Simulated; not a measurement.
# MgO6C2, a composed functional: a self-consistent calculation at fixed positions

Program: an electronic-structure code (development build), plane waves with its own PAW datasets. The cell is a crystal's, with a point defect. It was generated, and needn't be a real material.

## Input

Lengths are in Å, energies in eV and positions fractional. Keys for the starting density, mixing and convergence are left out.

```yaml
crystal:
  lattice:
    - [2.432825, 4.297087, -0.02719]
    - [-2.550954, 4.365289, -0.076327]
    - [0.094237, -2.954186, 5.871878]
  atoms:
    - { symbol: Mg, position: [0.037002, 0.983324, 0.00135] }
    - { symbol: O, position: [0.106107, 0.127077, 0.800229] }
    - { symbol: O, position: [0.539255, 0.127502, 0.776333] }
    - { symbol: O, position: [0.103238, 0.571634, 0.778401] }
    - { symbol: O, position: [0.467574, 0.885718, 0.242341] }
    - { symbol: O, position: [0.851338, 0.886104, 0.192299] }
    - { symbol: O, position: [0.886947, 0.473969, 0.227895] }
    - { symbol: C, position: [0.268027, 0.244308, 0.785767] }
    - { symbol: C, position: [0.726955, 0.777215, 0.226969] }
kpoints:
  mp_grid: { grid: [4, 4, 3], shift: [0.5, 0.0, 0.5] }
magnetization:
  spin_polarized: false
scf:
  occupations: { method: fermi_dirac }
  lower_state_search: "off"
hamiltonian:
  pseudopotentials: { kind: paw }
  xc: { exchange: r2scan, correlation: pbe }
total_charge: 2
basis:
  ecutwfc: 500
```

## Result

- Free energy: -5834.2098 eV per cell, -648.2455 eV per atom (its zero depends on the PAW datasets)
- Energy extrapolated to zero smearing: -5834.1804 eV per cell
- Valence electrons: 52
- k-points at the start of the run: 24
- Spin: not polarised

Electrons near each atom are the smooth valence density's integral over a sphere (radii in Å: Mg 1.40, O 0.95, C 1.06). The spheres may overlap, only waves up to 11 Å⁻¹ are summed, and the values aren't ionic charges.

| Atom | Electrons |
|---|---|
| Mg 1 | 9.42 |
| O 2 | 5.83 |
| O 3 | 5.90 |
| O 4 | 5.51 |
| O 5 | 6.02 |
| O 6 | 6.04 |
| O 7 | 5.61 |
| C 8 | 5.93 |
| C 9 | 7.11 |

Long-wave Fourier components of the smooth valence density, as its integral over the cell times exp(-iG·r), in electrons:

| h k l | d, Å | Re | Im |
|---|---|---|---|
| 0 0 1 | 5.835 | 16.2 | -0.14 |
| 1 1 -1 | 4.225 | 12.7 | -2.36 |
| 0 1 0 | 4.212 | 13.6 | 1.60 |
| 1 0 0 | 4.152 | 12.0 | -0.43 |
| 0 1 -1 | 3.954 | -5.64 | 1.04 |
| 1 1 0 | 3.845 | -7.83 | 0.22 |
| 1 0 -1 | 3.829 | -5.33 | -2.70 |
| 1 1 -2 | 3.114 | 18.5 | -1.11 |
| 1 0 1 | 3.063 | 22.3 | -0.18 |
| 0 1 1 | 3.050 | 21.8 | 0.07 |
| 0 0 2 | 2.918 | -19.3 | 1.13 |
| 0 1 -2 | 2.770 | -2.27 | 0.10 |
| 1 0 -2 | 2.701 | -1.76 | -2.07 |
| 1 1 1 | 2.692 | -0.81 | 1.94 |

This state isn't known to be the ground state.
